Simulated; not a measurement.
# ReK2Br6Cl, r2SCAN: a self-consistent calculation at fixed positions

Program: an electronic-structure code (development build), plane waves with its own PAW datasets. The cell is a crystal's, with a point defect. It was generated, and needn't be a real material.

## Input

Lengths are in Å, energies in eV and positions fractional. Keys for the starting density, mixing and convergence are left out.

```yaml
crystal:
  lattice:
    - [0.007681, 5.141687, 5.182433]
    - [5.17984, -0.040886, 5.231]
    - [5.146657, 5.157071, -0.007702]
  atoms:
    - { symbol: Re, position: [0.008442, 0.996529, 0.990046] }
    - { symbol: K, position: [0.249015, 0.245685, 0.249793] }
    - { symbol: K, position: [0.748786, 0.75377, 0.7508] }
    - { symbol: Br, position: [0.763707, 0.231308, 0.235305] }
    - { symbol: Br, position: [0.23249, 0.756736, 0.250149] }
    - { symbol: Br, position: [0.23649, 0.77579, 0.753395] }
    - { symbol: Br, position: [0.749037, 0.234286, 0.768758] }
    - { symbol: Br, position: [0.236958, 0.228224, 0.760376] }
    - { symbol: Br, position: [0.755122, 0.759382, 0.240033] }
    - { symbol: Cl, position: [0.379006, 0.746607, 0.437498] }
kpoints:
  mp_grid: { grid: [3, 3, 3], shift: [0.0, 0.0, 0.5] }
magnetization:
  spin_polarized: false
scf:
  occupations: { method: methfessel_paxton, width: 0.0374 }
  lower_state_search: "off"
hamiltonian:
  pseudopotentials: { kind: paw }
  xc: r2scan
total_charge: -1
basis:
  ecutwfc: 500
```

## Result

- Free energy: -31803.0378 eV per cell, -3180.3038 eV per atom (its zero depends on the PAW datasets)
- Energy extrapolated to zero smearing: -31803.0380 eV per cell
- Valence electrons: 83
- k-points at the start of the run: 14
- Spin: not polarised

Electrons near each atom are the smooth valence density's integral over a sphere (radii in Å: Re 1.40, K 1.40, Br 1.40, Cl 1.28). The spheres may overlap, only waves up to 11 Å⁻¹ are summed, and the values aren't ionic charges.

| Atom | Electrons |
|---|---|
| Re 1 | 13.95 |
| K 2 | 7.81 |
| K 3 | 7.79 |
| Br 4 | 6.23 |
| Br 5 | 6.53 |
| Br 6 | 6.63 |
| Br 7 | 6.22 |
| Br 8 | 6.29 |
| Br 9 | 6.31 |
| Cl 10 | 6.80 |

Long-wave Fourier components of the smooth valence density, as its integral over the cell times exp(-iG·r), in electrons:

| h k l | d, Å | Re | Im |
|---|---|---|---|
| 0 1 0 | 6.028 | 16.4 | 5.98 |
| 0 0 1 | 5.977 | 9.40 | -1.49 |
| 1 1 1 | 5.965 | 9.66 | 2.76 |
| 1 0 0 | 5.954 | 10.6 | -4.46 |
| 1 1 0 | 5.210 | 12.4 | -4.28 |
| 1 0 1 | 5.170 | 11.0 | 5.60 |
| 0 1 1 | 5.159 | 11.0 | -4.00 |
| 0 1 -1 | 3.690 | 12.3 | -5.76 |
| 1 2 1 | 3.680 | 12.4 | -3.62 |
| 1 -1 0 | 3.661 | 11.0 | 1.93 |
| 1 0 -1 | 3.652 | 17.7 | 1.49 |
| 2 1 1 | 3.650 | 17.8 | 0.23 |
| 1 1 2 | 3.643 | 18.2 | 1.34 |
| 1 2 0 | 3.154 | 10.8 | 2.39 |

This state isn't known to be the ground state.
